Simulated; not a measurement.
# SiC2H8, HSE06: a self-consistent calculation at fixed positions

Program: an electronic-structure code (development build), plane waves with its own PAW datasets. The system is an isolated atom, molecule or cluster in a periodic box.

## Input

Lengths are in Å, energies in eV and positions fractional. Keys for the starting density, mixing and convergence are left out.

```yaml
crystal:
  lattice:
    - [12.865552, 0.0, 0.0]
    - [0.0, 11.445783, 0.0]
    - [0.0, 0.0, 12.060109]
  atoms:
    - { symbol: Si, position: [0.555080638, 0.522243619, 0.543845572] }
    - { symbol: C, position: [0.471663121, 0.552858364, 0.43225359] }
    - { symbol: C, position: [0.376630151, 0.457073806, 0.442573069] }
    - { symbol: H, position: [0.553571414, 0.404201, 0.586221852] }
    - { symbol: H, position: [0.66547236, 0.549243681, 0.521364054] }
    - { symbol: H, position: [0.534582855, 0.594759749, 0.643130695] }
    - { symbol: H, position: [0.507234438, 0.536444849, 0.356869305] }
    - { symbol: H, position: [0.434940011, 0.62397656, 0.428847356] }
    - { symbol: H, position: [0.346395009, 0.472323939, 0.510918583] }
    - { symbol: H, position: [0.411776462, 0.37602344, 0.4299209] }
    - { symbol: H, position: [0.33452764, 0.477575236, 0.360546558] }
kpoints:
  mp_grid: { grid: [1, 1, 1], shift: [0, 0, 0] }
magnetization:
  spin_polarized: false
scf:
  occupations: { method: fermi_dirac }
hamiltonian:
  pseudopotentials: { kind: paw }
  xc: hse06
basis:
  ecutwfc: 420
```

## Result

- Free energy: -1264.9697 eV per cell, -114.9972 eV per atom (its zero depends on the PAW datasets)
- Valence electrons: 20
- k-points at the start of the run: 1
- Spin: not polarised

Electrons near each atom are the smooth valence density's integral over a sphere (radii in Å: Si 1.40, C 1.06, H 0.66). The spheres may overlap, only waves up to 11 Å⁻¹ are summed, and the values aren't ionic charges.

| Atom | Electrons |
|---|---|
| Si 1 | 4.42 |
| C 2 | 4.76 |
| C 3 | 4.67 |
| H 4 | 0.76 |
| H 5 | 0.74 |
| H 6 | 0.74 |
| H 7 | 0.95 |
| H 8 | 1.09 |
| H 9 | 1.11 |
| H 10 | 0.94 |
| H 11 | 0.81 |

Long-wave Fourier components of the smooth valence density, as its integral over the cell times exp(-iG·r), in electrons:

| h k l | d, Å | Re | Im |
|---|---|---|---|
| 1 0 0 | 12.866 | -16.2 | -3.18 |
| 0 0 1 | 12.060 | -17.1 | -2.74 |
| 0 1 0 | 11.446 | -17.8 | 0.96 |
| 1 0 1 | 8.799 | 10.9 | 4.77 |
| 1 0 -1 | 8.799 | 16.7 | 0.70 |
| 1 1 0 | 8.552 | 13.1 | 1.67 |
| 1 -1 0 | 8.552 | 15.5 | 4.10 |
| 0 1 1 | 8.302 | 15.1 | 1.89 |
| 0 1 -1 | 8.302 | 15.3 | -3.24 |
| 1 1 1 | 6.976 | -8.65 | -3.28 |
| 1 1 -1 | 6.976 | -13.6 | 0.13 |
| 1 -1 1 | 6.976 | -10.6 | -5.47 |
| 1 -1 -1 | 6.976 | -15.9 | -1.24 |
| 2 0 0 | 6.433 | 8.01 | 4.07 |

This state isn't known to be the ground state.
